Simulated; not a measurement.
# Mn3ZnN, PBE: a self-consistent calculation at fixed positions

Program: an electronic-structure code (development build), plane waves with its own PAW datasets. The cell is strained, with displaced atoms. It was generated, and needn't be a real material.

## Input

Lengths are in Å, energies in eV and positions fractional. Keys for the starting density, mixing and convergence are left out.

```yaml
crystal:
  lattice:
    - [3.919801, -0.044098, -0.023507]
    - [-0.044098, 3.997186, 0.043191]
    - [-0.023507, 0.043191, 3.789001]
  atoms:
    - { symbol: Mn, position: [0.958904, 0.453607, 0.49003] }
    - { symbol: Mn, position: [0.472182, 0.968417, 0.489459] }
    - { symbol: Mn, position: [0.488954, 0.50074, 0.996611] }
    - { symbol: Zn, position: [0.989428, 0.05193, 0.992376] }
    - { symbol: "N", position: [0.510661, 0.533205, 0.491308] }
kpoints:
  mp_grid: { grid: [5, 5, 5], shift: [0.0, 0.5, 0.0] }
magnetization:
  spin_polarized: false
scf:
  occupations: { method: fermi_dirac }
  lower_state_search: "off"
hamiltonian:
  pseudopotentials: { kind: paw }
  xc: pbe
basis:
  ecutwfc: 420
```

## Result

- Free energy: -15399.1774 eV per cell, -3079.8355 eV per atom (its zero depends on the PAW datasets)
- Energy extrapolated to zero smearing: -15399.0415 eV per cell
- Valence electrons: 62
- k-points at the start of the run: 63
- Spin: not polarised

Electrons near each atom are the smooth valence density's integral over a sphere (radii in Å: Mn 1.40, Zn 1.40, N 1.02). The spheres may overlap, only waves up to 11 Å⁻¹ are summed, and the values aren't ionic charges.

| Atom | Electrons |
|---|---|
| Mn 1 | 15.09 |
| Mn 2 | 15.05 |
| Mn 3 | 15.12 |
| Zn 4 | 11.47 |
| N 5 | 5.29 |

Long-wave Fourier components of the smooth valence density, as its integral over the cell times exp(-iG·r), in electrons:

| h k l | d, Å | Re | Im |
|---|---|---|---|
| 0 1 0 | 3.996 | -6.44 | -3.32 |
| 1 0 0 | 3.919 | -6.42 | 1.07 |
| 0 0 1 | 3.788 | -6.05 | -1.03 |
| 1 -1 0 | 2.829 | 0.59 | 4.91 |
| 0 1 1 | 2.780 | 0.64 | -2.05 |
| 1 1 0 | 2.768 | 3.01 | -11.2 |
| 1 0 -1 | 2.740 | 1.36 | -1.59 |
| 0 1 -1 | 2.719 | 0.41 | -2.57 |
| 1 0 1 | 2.708 | 1.44 | -0.80 |
| 1 -1 -1 | 2.293 | 29.5 | 1.03 |
| 1 1 1 | 2.242 | 27.0 | 8.17 |
| 1 -1 1 | 2.241 | 28.7 | 3.86 |
| 1 1 -1 | 2.227 | 27.7 | 5.49 |
| 0 2 0 | 1.998 | 27.5 | 2.25 |

This state isn't known to be the ground state.
